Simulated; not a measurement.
# F6HgSn, r2SCAN: a self-consistent calculation at fixed positions

Program: an electronic-structure code (development build), plane waves with its own PAW datasets. The cell is a known structure type with other elements put in, then strained and with its atoms displaced. It was generated, and needn't be a real material.

## Input

Lengths are in Å, energies in eV and positions fractional. Keys for the starting density, mixing and convergence are left out.

```yaml
crystal:
  lattice:
    - [5.31943, -0.036094, -0.077124]
    - [-2.690974, 4.50647, 0.103049]
    - [-0.048434, -2.925396, 4.710808]
  atoms:
    - { symbol: F, position: [0.425826, 0.223718, 0.250384] }
    - { symbol: F, position: [0.019438, 0.439001, 0.250363] }
    - { symbol: F, position: [0.811615, 0.832822, 0.25708] }
    - { symbol: F, position: [0.579756, 0.763115, 0.738956] }
    - { symbol: F, position: [0.98431, 0.557967, 0.738264] }
    - { symbol: F, position: [0.194121, 0.175135, 0.746455] }
    - { symbol: Hg, position: [0.511998, 0.002698, 0.502837] }
    - { symbol: Sn, position: [0.002365, 0.005952, 0.010817] }
kpoints:
  mp_grid: { grid: [4, 5, 4], shift: [0.0, 0.0, 0.5] }
magnetization:
  spin_polarized: false
scf:
  occupations: { method: fermi_dirac }
  lower_state_search: "off"
hamiltonian:
  pseudopotentials: { kind: paw }
  xc: r2scan
basis:
  ecutwfc: 500
```

## Result

- Free energy: -24725.2266 eV per cell, -3090.6533 eV per atom (its zero depends on the PAW datasets)
- Energy extrapolated to zero smearing: -24725.2266 eV per cell
- Valence electrons: 76
- k-points at the start of the run: 40
- Spin: not polarised

Electrons near each atom are the smooth valence density's integral over a sphere (radii in Å: F 0.96, Hg 1.40, Sn 1.40). The spheres may overlap, only waves up to 11 Å⁻¹ are summed, and the values aren't ionic charges.

| Atom | Electrons |
|---|---|
| F 1 | 6.71 |
| F 2 | 6.71 |
| F 3 | 6.73 |
| F 4 | 6.71 |
| F 5 | 6.68 |
| F 6 | 6.69 |
| Hg 7 | 18.20 |
| Sn 8 | 12.47 |

Long-wave Fourier components of the smooth valence density, as its integral over the cell times exp(-iG·r), in electrons:

| h k l | d, Å | Re | Im |
|---|---|---|---|
| 0 0 1 | 4.751 | -6.97 | -0.41 |
| 1 -1 0 | 4.430 | 0.36 | 1.20 |
| 1 0 0 | 4.320 | 0.56 | 0.96 |
| 0 1 -1 | 4.246 | 0.76 | 0.41 |
| 1 0 -1 | 3.852 | 19.4 | -0.63 |
| 0 1 0 | 3.846 | 19.9 | -0.80 |
| 1 -1 1 | 3.798 | 19.5 | -1.14 |
| 1 -1 -1 | 2.872 | 23.2 | -0.46 |
| 1 0 1 | 2.791 | 22.8 | -2.12 |
| 0 1 -2 | 2.753 | 22.0 | 0.44 |
| 2 -1 0 | 2.659 | 4.81 | -0.60 |
| 1 -2 1 | 2.622 | 3.98 | -1.07 |
| 1 1 -1 | 2.592 | 5.60 | -0.51 |
| 0 1 1 | 2.437 | -8.10 | -1.51 |

This state isn't known to be the ground state.
